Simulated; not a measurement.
# Na2Se, PBE: a self-consistent calculation at fixed positions

Program: an electronic-structure code (development build), plane waves with its own PAW datasets. The cell is a known structure type with other elements put in, then strained and with its atoms displaced. It was generated, and needn't be a real material.

## Input

Lengths are in Å, energies in eV and positions fractional. Keys for the starting density, mixing and convergence are left out.

```yaml
crystal:
  lattice:
    - [0.05869, 3.356505, 3.35437]
    - [3.340084, 0.06658, 3.34648]
    - [3.345006, 3.353537, 0.061658]
  atoms:
    - { symbol: Na, position: [0.17136, 0.256666, 0.304968] }
    - { symbol: Na, position: [0.749852, 0.677937, 0.7879] }
    - { symbol: Se, position: [0.019547, 0.043351, 0.895111] }
kpoints:
  mp_grid: { grid: [5, 5, 5], shift: [0.0, 0.0, 0.5] }
magnetization:
  spin_polarized: false
scf:
  occupations: { method: gaussian, width: 0.1076 }
  lower_state_search: "off"
hamiltonian:
  pseudopotentials: { kind: paw }
  xc: pbe
basis:
  ecutwfc: 420
```

## Result

- Free energy: -8443.9457 eV per cell, -2814.6486 eV per atom (its zero depends on the PAW datasets)
- Energy extrapolated to zero smearing: -8443.9457 eV per cell
- Valence electrons: 34
- k-points at the start of the run: 63
- Spin: not polarised

Electrons near each atom are the smooth valence density's integral over a sphere (radii in Å: Na 1.40, Se 1.40). The spheres may overlap, only waves up to 11 Å⁻¹ are summed, and the values aren't ionic charges.

| Atom | Electrons |
|---|---|
| Na 1 | 8.54 |
| Na 2 | 8.41 |
| Se 3 | 15.19 |

Long-wave Fourier components of the smooth valence density, as its integral over the cell times exp(-iG·r), in electrons:

| h k l | d, Å | Re | Im |
|---|---|---|---|
| 1 1 1 | 3.903 | 13.1 | 3.46 |
| 1 0 0 | 3.812 | 16.0 | -0.69 |
| 0 0 1 | 3.808 | 9.23 | 8.01 |
| 0 1 0 | 3.801 | 8.69 | -4.14 |
| 1 0 1 | 3.321 | -3.51 | 6.57 |
| 1 1 0 | 3.319 | -1.65 | -10.5 |
| 0 1 1 | 3.312 | -2.33 | 5.53 |
| 2 1 1 | 2.372 | 19.7 | 5.94 |
| 1 1 2 | 2.368 | 17.2 | 5.69 |
| 1 2 1 | 2.363 | 19.6 | 3.96 |
| 1 0 -1 | 2.326 | 16.0 | -0.51 |
| 0 1 -1 | 2.324 | 15.4 | -1.64 |
| 1 -1 0 | 2.323 | 19.1 | 1.79 |
| 2 1 2 | 2.027 | 6.91 | 5.81 |

This state isn't known to be the ground state.
